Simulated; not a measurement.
# CIr, PBE with spin-orbit coupling: a self-consistent calculation at fixed positions

Program: an electronic-structure code (development build), plane waves with its own PAW datasets. The cell is a known structure type with other elements put in, at an estimated volume. It was generated, and needn't be a real material.

## Input

Lengths are in Å, energies in eV and positions fractional. Keys for the starting density, mixing and convergence are left out.

```yaml
crystal:
  lattice:
    - [2.699696, 0.0, 0.0]
    - [0.0, 2.699696, 0.0]
    - [0.0, 0.0, 2.699696]
  atoms:
    - { symbol: C, position: [0.5, 0.5, 0.5] }
    - { symbol: Ir, position: [0.0, 0.0, 0.0] }
kpoints:
  mp_grid: { grid: [7, 7, 7], shift: [0.5, 0.5, 0.5] }
magnetization:
  noncollinear: true
  spin_orbit: true
scf:
  occupations: { method: fermi_dirac }
hamiltonian:
  pseudopotentials: { kind: paw_fr }
  xc: pbe
basis:
  ecutwfc: 420
```

## Result

- Free energy: -12214.7368 eV per cell, -6107.3684 eV per atom (its zero depends on the PAW datasets)
- Energy extrapolated to zero smearing: -12214.7060 eV per cell
- Valence electrons: 21
- k-points at the start of the run: 20
- Spin: spinor wavefunctions, with every site's spin moment under 0.01 μB

Electrons near each atom are the smooth valence density's integral over a sphere (radii in Å: C 1.06, Ir 1.40). The spheres may overlap, only waves up to 11 Å⁻¹ are summed, and the values aren't ionic charges.

| Atom | Electrons |
|---|---|
| C 1 | 3.69 |
| Ir 2 | 16.33 |

Long-wave Fourier components of the smooth valence density, as its integral over the cell times exp(-iG·r), in electrons:

| h k l | d, Å | Re | Im |
|---|---|---|---|
| 0 0 1 | 2.700 | 6.84 | 0.00 |
| 0 1 0 | 2.700 | 6.84 | 0.00 |
| 1 0 0 | 2.700 | 6.84 | 0.00 |
| 0 1 1 | 1.909 | 6.19 | 0.00 |
| 0 1 -1 | 1.909 | 6.19 | 0.00 |
| 1 0 1 | 1.909 | 6.19 | 0.00 |
| 1 0 -1 | 1.909 | 6.19 | 0.00 |
| 1 1 0 | 1.909 | 6.19 | 0.00 |
| 1 -1 0 | 1.909 | 6.19 | 0.00 |
| 1 1 1 | 1.559 | 2.74 | 0.00 |
| 1 1 -1 | 1.559 | 2.74 | 0.00 |
| 1 -1 1 | 1.559 | 2.74 | 0.00 |
| 1 -1 -1 | 1.559 | 2.74 | 0.00 |
| 0 0 2 | 1.350 | 2.24 | 0.00 |

This state isn't known to be the ground state.
